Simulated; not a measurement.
# Pd2SmGe2, PBE: a self-consistent calculation at fixed positions

Program: an electronic-structure code (development build), plane waves with its own PAW datasets. The cell is a known structure type with other elements put in, then strained and with its atoms displaced. It was generated, and needn't be a real material.

## Input

Lengths are in Å, energies in eV and positions fractional. Keys for the starting density, mixing and convergence are left out.

```yaml
crystal:
  lattice:
    - [0.043442, 4.198413, 0.102728]
    - [4.139222, 0.043442, -0.139329]
    - [2.265366, 1.992611, -5.189224]
  atoms:
    - { symbol: Pd, position: [0.751614, 0.242959, 0.489449] }
    - { symbol: Pd, position: [0.260727, 0.750119, 0.507276] }
    - { symbol: Sm, position: [0.017292, 0.999941, 0.977853] }
    - { symbol: Ge, position: [0.357282, 0.357507, 0.240319] }
    - { symbol: Ge, position: [0.599217, 0.667892, 0.738864] }
kpoints:
  mp_grid: { grid: [5, 5, 4], shift: [0.0, 0.5, 0.0] }
magnetization:
  spin_polarized: false
scf:
  occupations: { method: fermi_dirac }
  lower_state_search: "off"
hamiltonian:
  pseudopotentials: { kind: paw }
  xc: pbe
basis:
  ecutwfc: 420
```

## Result

- Free energy: -30778.5024 eV per cell, -6155.7005 eV per atom (its zero depends on the PAW datasets)
- Energy extrapolated to zero smearing: -30778.0808 eV per cell
- Valence electrons: 80
- k-points at the start of the run: 51
- Spin: not polarised

Electrons near each atom are the smooth valence density's integral over a sphere (radii in Å: Pd 1.40, Sm 1.40, Ge 1.40). The spheres may overlap, only waves up to 11 Å⁻¹ are summed, and the values aren't ionic charges.

| Atom | Electrons |
|---|---|
| Pd 1 | 17.67 |
| Pd 2 | 17.68 |
| Sm 3 | 13.70 |
| Ge 4 | 13.34 |
| Ge 5 | 13.61 |

Long-wave Fourier components of the smooth valence density, as its integral over the cell times exp(-iG·r), in electrons:

| h k l | d, Å | Re | Im |
|---|---|---|---|
| 0 0 1 | 5.157 | -18.4 | 1.43 |
| 1 0 0 | 3.955 | -5.94 | -3.36 |
| 0 1 1 | 3.929 | -9.73 | 1.71 |
| 1 0 1 | 3.818 | -1.77 | -2.76 |
| 0 1 0 | 3.748 | -1.05 | 1.00 |
| 1 1 1 | 2.978 | 4.36 | 2.75 |
| 1 -1 0 | 2.909 | 3.69 | 4.49 |
| 0 1 2 | 2.736 | 20.8 | 2.83 |
| 1 0 -1 | 2.727 | 19.6 | -1.01 |
| 1 -1 -1 | 2.629 | 31.6 | -2.77 |
| 1 0 2 | 2.596 | 16.8 | 4.72 |
| 1 1 2 | 2.594 | 30.1 | 1.80 |
| 0 0 2 | 2.579 | 9.67 | 0.09 |
| 1 1 0 | 2.564 | 24.5 | -1.30 |

This state isn't known to be the ground state.
